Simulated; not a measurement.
# Cu2Co4O8, a composed functional: a self-consistent calculation at fixed positions

Program: an electronic-structure code (development build), plane waves with its own PAW datasets. The cell is a known structure type with other elements put in, at an estimated volume. It was generated, and needn't be a real material.

## Input

Lengths are in Å, energies in eV and positions fractional. Keys for the starting density, mixing and convergence are left out.

```yaml
crystal:
  lattice:
    - [0.0, 4.00651308, 4.00651308]
    - [4.00651308, 0.0, 4.00651308]
    - [4.00651308, 4.00651308, 0.0]
  atoms:
    - { symbol: Cu, position: [0.125, 0.125, 0.125] }
    - { symbol: Cu, position: [0.875, 0.875, 0.875] }
    - { symbol: Co, position: [0.5, 0.5, 0.5] }
    - { symbol: Co, position: [0.0, 0.5, 0.5] }
    - { symbol: Co, position: [0.5, 0.5, 0.0] }
    - { symbol: Co, position: [0.5, 0.0, 0.5] }
    - { symbol: O, position: [0.2613, 0.2613, 0.2613] }
    - { symbol: O, position: [0.2839, 0.7387, 0.7387] }
    - { symbol: O, position: [0.2613, 0.2613, 0.7161] }
    - { symbol: O, position: [0.7387, 0.2839, 0.7387] }
    - { symbol: O, position: [0.7161, 0.2613, 0.2613] }
    - { symbol: O, position: [0.7387, 0.7387, 0.7387] }
    - { symbol: O, position: [0.2613, 0.7161, 0.2613] }
    - { symbol: O, position: [0.7387, 0.7387, 0.2839] }
kpoints:
  mp_grid: { grid: [4, 4, 4], shift: [0.0, 0.0, 0.0] }
magnetization:
  spin_polarized: false
scf:
  occupations: { method: fermi_dirac, width: 0.1176 }
  lower_state_search: "off"
hamiltonian:
  pseudopotentials: { kind: paw }
  xc:
    exchange: { pbe: { weight: 1.0, kappa: 1.172, mu: 0.2041 } }
    correlation: pbesol
basis:
  ecutwfc: 420
```

## Result

- Free energy: -38306.7740 eV per cell, -2736.1981 eV per atom (its zero depends on the PAW datasets)
- Energy extrapolated to zero smearing: -38306.5136 eV per cell
- Valence electrons: 154
- k-points at the start of the run: 8
- Spin: not polarised

Electrons near each atom are the smooth valence density's integral over a sphere (radii in Å: Cu 1.40, Co 1.39, O 0.95). The spheres may overlap, only waves up to 11 Å⁻¹ are summed, and the values aren't ionic charges.

| Atom | Electrons |
|---|---|
| Cu 1 | 19.32 |
| Cu 2 | 19.32 |
| Co 3 | 17.83 |
| Co 4 | 17.83 |
| Co 5 | 17.83 |
| Co 6 | 17.83 |
| O 7 | 5.73 |
| O 8 | 5.73 |
| O 9 | 5.73 |
| O 10 | 5.73 |
| O 11 | 5.73 |
| O 12 | 5.73 |
| O 13 | 5.73 |
| O 14 | 5.73 |

Long-wave Fourier components of the smooth valence density, as its integral over the cell times exp(-iG·r), in electrons:

| h k l | d, Å | Re | Im |
|---|---|---|---|
| 0 0 1 | 4.626 | -10.2 | 0.00 |
| 0 1 0 | 4.626 | -10.2 | 0.00 |
| 1 0 0 | 4.626 | -10.2 | 0.00 |
| 1 1 1 | 4.626 | 10.2 | 0.00 |
| 0 1 -1 | 2.833 | 28.9 | 0.00 |
| 1 0 -1 | 2.833 | 28.9 | 0.00 |
| 1 1 2 | 2.833 | -28.9 | 0.00 |
| 1 2 1 | 2.833 | -28.9 | 0.00 |
| 1 -1 0 | 2.833 | 28.9 | 0.00 |
| 2 1 1 | 2.833 | -28.9 | 0.00 |
| 0 1 2 | 2.416 | -39.3 | 0.00 |
| 0 2 1 | 2.416 | -39.3 | 0.00 |
| 1 0 2 | 2.416 | -39.3 | 0.00 |
| 1 1 -1 | 2.416 | 39.3 | 0.00 |

This state isn't known to be the ground state.
